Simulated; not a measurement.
# Ga4S6, r2SCAN: a self-consistent calculation at fixed positions

Program: an electronic-structure code (development build), plane waves with its own PAW datasets. The cell is strained, with displaced atoms. It was generated, and needn't be a real material.

## Input

Lengths are in Å, energies in eV and positions fractional. Keys for the starting density, mixing and convergence are left out.

```yaml
crystal:
  lattice:
    - [-0.033834, 6.337638, -0.046701]
    - [5.53241, -3.198201, 0.065763]
    - [3.563171, 0.024645, -5.868517]
  atoms:
    - { symbol: Ga, position: [0.419074, 0.058127, 0.84739] }
    - { symbol: Ga, position: [0.680892, 0.11094, 0.360928] }
    - { symbol: Ga, position: [0.1247, 0.424039, 0.907513] }
    - { symbol: Ga, position: [0.237305, 0.428905, 0.38983] }
    - { symbol: S, position: [0.092876, 0.062513, 0.943764] }
    - { symbol: S, position: [0.846469, 0.91242, 0.544583] }
    - { symbol: S, position: [0.248344, 0.67083, 0.531901] }
    - { symbol: S, position: [0.445904, 0.650875, 0.009751] }
    - { symbol: S, position: [0.769108, 0.366892, 0.975178] }
    - { symbol: S, position: [0.545553, 0.379743, 0.481116] }
kpoints:
  mp_grid: { grid: [4, 4, 3], shift: [0.5, 0.0, 0.0] }
magnetization:
  spin_polarized: false
scf:
  occupations: { method: fermi_dirac }
  lower_state_search: "off"
hamiltonian:
  pseudopotentials: { kind: paw }
  xc: r2scan
basis:
  ecutwfc: 500
```

## Result

- Free energy: -20600.4905 eV per cell, -2060.0491 eV per atom (its zero depends on the PAW datasets)
- Energy extrapolated to zero smearing: -20600.4905 eV per cell
- Valence electrons: 88
- k-points at the start of the run: 24
- Spin: not polarised

Electrons near each atom are the smooth valence density's integral over a sphere (radii in Å: Ga 1.40, S 1.32). The spheres may overlap, only waves up to 11 Å⁻¹ are summed, and the values aren't ionic charges.

| Atom | Electrons |
|---|---|
| Ga 1 | 12.18 |
| Ga 2 | 12.30 |
| Ga 3 | 12.91 |
| Ga 4 | 12.40 |
| S 5 | 5.55 |
| S 6 | 5.37 |
| S 7 | 5.58 |
| S 8 | 5.42 |
| S 9 | 5.49 |
| S 10 | 5.45 |

Long-wave Fourier components of the smooth valence density, as its integral over the cell times exp(-iG·r), in electrons:

| h k l | d, Å | Re | Im |
|---|---|---|---|
| 0 0 1 | 5.895 | -0.16 | 3.43 |
| 1 -1 0 | 5.308 | -11.9 | 18.2 |
| 1 0 0 | 5.227 | -7.08 | -13.3 |
| 0 1 1 | 5.224 | -2.92 | 2.31 |
| 0 1 0 | 4.736 | -3.72 | -18.8 |
| 1 0 1 | 4.651 | 14.1 | -5.12 |
| 1 -1 -1 | 4.628 | -14.4 | -4.43 |
| 1 -1 1 | 3.496 | 6.01 | -6.95 |
| 1 0 -1 | 3.440 | -4.13 | -7.90 |
| 0 1 2 | 3.405 | 9.32 | 0.46 |
| 1 -2 -1 | 3.194 | 3.22 | -23.3 |
| 2 -1 0 | 3.168 | 19.7 | 6.12 |
| 1 1 1 | 3.165 | 1.57 | -32.2 |
| 0 1 -1 | 3.014 | 2.04 | -4.75 |

This state isn't known to be the ground state.
